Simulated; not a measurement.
# O8La4AuLi, revPBE: a self-consistent calculation at fixed positions

Program: an electronic-structure code (development build), plane waves with its own PAW datasets. The cell matches entry 1510248 of the Crystallography Open Database, at 1.038 times its volume per atom.

## Input

Lengths are in Å, energies in eV and positions fractional. Keys for the starting density, mixing and convergence are left out.

```yaml
crystal:
  lattice:
    - [-5.839724, 0.0, 0.0]
    - [0.0, -5.833548, 0.0]
    - [0.0, 2.916774, 6.310463]
  atoms:
    - { symbol: O, position: [0.747, 0.7532, 0.0] }
    - { symbol: O, position: [0.253, 0.2468, 0.0] }
    - { symbol: O, position: [0.747, 0.2468, 0.0] }
    - { symbol: O, position: [0.253, 0.7532, 0.0] }
    - { symbol: La, position: [0.0, 0.14907, 0.29814] }
    - { symbol: La, position: [0.0, 0.85093, 0.70186] }
    - { symbol: La, position: [0.5, 0.35036, 0.70072] }
    - { symbol: La, position: [0.5, 0.64964, 0.29928] }
    - { symbol: Au, position: [0.5, 0.0, 0.0] }
    - { symbol: O, position: [0.7508, 0.0, 0.5] }
    - { symbol: O, position: [0.2492, 0.5, 0.5] }
    - { symbol: O, position: [0.2492, 0.0, 0.5] }
    - { symbol: O, position: [0.7508, 0.5, 0.5] }
    - { symbol: Li, position: [0.0, 0.5, 0.0] }
kpoints:
  mp_grid: { grid: [3, 4, 3], shift: [0.5, 0.5, 0.0] }
magnetization:
  spin_polarized: false
scf:
  occupations: { method: fermi_dirac, width: 0.0665 }
  lower_state_search: "off"
hamiltonian:
  pseudopotentials: { kind: paw }
  xc: revpbe
basis:
  ecutwfc: 420
```

## Result

- Free energy: -42960.4012 eV per cell, -3068.6001 eV per atom (its zero depends on the PAW datasets)
- Energy extrapolated to zero smearing: -42960.4012 eV per cell
- Valence electrons: 114
- k-points at the start of the run: 12
- Spin: not polarised

Electrons near each atom are the smooth valence density's integral over a sphere (radii in Å: O 0.95, La 1.40, Au 1.40, Li 1.40). The spheres may overlap, only waves up to 11 Å⁻¹ are summed, and the values aren't ionic charges.

| Atom | Electrons |
|---|---|
| O 1 | 5.63 |
| O 2 | 5.63 |
| O 3 | 5.63 |
| O 4 | 5.63 |
| La 5 | 8.23 |
| La 6 | 8.23 |
| La 7 | 8.23 |
| La 8 | 8.23 |
| Au 9 | 18.16 |
| O 10 | 5.69 |
| O 11 | 5.69 |
| O 12 | 5.69 |
| O 13 | 5.69 |
| Li 14 | 2.98 |

Long-wave Fourier components of the smooth valence density, as its integral over the cell times exp(-iG·r), in electrons:

| h k l | d, Å | Re | Im |
|---|---|---|---|
| 0 0 1 | 6.311 | 8.87 | 0.00 |
| 1 0 0 | 5.840 | -14.3 | 0.00 |
| 0 1 0 | 5.295 | 14.1 | 0.00 |
| 0 1 -1 | 5.295 | 14.1 | 0.00 |
| 1 0 1 | 4.286 | -12.8 | 0.00 |
| 1 0 -1 | 4.286 | -12.8 | 0.00 |
| 1 1 0 | 3.923 | -2.10 | 0.00 |
| 1 1 -1 | 3.923 | -2.10 | 0.00 |
| 1 -1 0 | 3.923 | -2.10 | 0.00 |
| 1 -1 1 | 3.923 | -2.10 | 0.00 |
| 0 1 1 | 3.412 | 11.1 | 0.00 |
| 0 1 -2 | 3.412 | 11.1 | 0.00 |
| 0 0 2 | 3.155 | 37.2 | 0.00 |
| 1 1 1 | 2.946 | -28.2 | 0.00 |

This state isn't known to be the ground state.
